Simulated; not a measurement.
# BrMnF4Bi2, r2SCAN with spin-orbit coupling: a self-consistent calculation at fixed positions

Program: an electronic-structure code (development build), plane waves with its own PAW datasets. The cell is a known structure type with other elements put in, at an estimated volume. It was generated, and needn't be a real material.

## Input

Lengths are in Å, energies in eV and positions fractional. Keys for the starting density, mixing and convergence are left out.

```yaml
crystal:
  lattice:
    - [3.883984, 0.0, 0.0]
    - [0.0, 3.883984, 0.0]
    - [0.0, 0.0, 9.181787]
  atoms:
    - { symbol: Br, position: [0.0, 0.0, 0.5] }
    - { symbol: Mn, position: [0.0, 0.0, 0.0] }
    - { symbol: F, position: [0.5, 0.0, 0.85] }
    - { symbol: F, position: [0.0, 0.5, 0.85] }
    - { symbol: F, position: [0.5, 0.0, 0.15] }
    - { symbol: F, position: [0.0, 0.5, 0.15] }
    - { symbol: Bi, position: [0.5, 0.5, 0.728] }
    - { symbol: Bi, position: [0.5, 0.5, 0.272] }
kpoints:
  mp_grid: { grid: [5, 5, 2], shift: [0.0, 0.0, 0.5] }
magnetization:
  noncollinear: true
  spin_orbit: true
scf:
  occupations: { method: methfessel_paxton, width: 0.0165 }
hamiltonian:
  pseudopotentials: { kind: paw_fr }
  xc: r2scan
basis:
  ecutwfc: 500
```

## Result

- Free energy: -34681.1354 eV per cell, -4335.1419 eV per atom (its zero depends on the PAW datasets)
- Energy extrapolated to zero smearing: -34681.1351 eV per cell
- Valence electrons: 80
- k-points at the start of the run: 6
- Spin: spinor wavefunctions, with every site's spin moment under 0.01 μB

Electrons near each atom are the smooth valence density's integral over a sphere (radii in Å: Br 1.40, Mn 1.40, F 0.96, Bi 1.40). The spheres may overlap, only waves up to 11 Å⁻¹ are summed, and the values aren't ionic charges.

| Atom | Electrons |
|---|---|
| Br 1 | 6.06 |
| Mn 2 | 13.85 |
| F 3 | 6.75 |
| F 4 | 6.75 |
| F 5 | 6.75 |
| F 6 | 6.75 |
| Bi 7 | 12.79 |
| Bi 8 | 12.79 |

Long-wave Fourier components of the smooth valence density, as its integral over the cell times exp(-iG·r), in electrons:

| h k l | d, Å | Re | Im |
|---|---|---|---|
| 0 0 1 | 9.182 | 20.1 | 0.00 |
| 0 0 2 | 4.591 | -11.3 | 0.00 |
| 0 1 0 | 3.884 | -3.77 | 0.00 |
| 1 0 0 | 3.884 | -3.77 | 0.00 |
| 0 1 1 | 3.577 | 10.2 | 0.00 |
| 0 1 -1 | 3.577 | 10.2 | 0.00 |
| 1 0 1 | 3.577 | 10.2 | 0.00 |
| 1 0 -1 | 3.577 | 10.2 | 0.00 |
| 0 0 3 | 3.061 | -6.84 | 0.00 |
| 0 1 2 | 2.965 | 28.1 | 0.00 |
| 0 1 -2 | 2.965 | 28.1 | 0.00 |
| 1 0 2 | 2.965 | 28.1 | 0.00 |
| 1 0 -2 | 2.965 | 28.1 | 0.00 |
| 1 1 0 | 2.746 | 5.87 | 0.00 |

A later search on this cell and these settings reached a state 517 meV per atom lower, so the state above isn't the ground state.
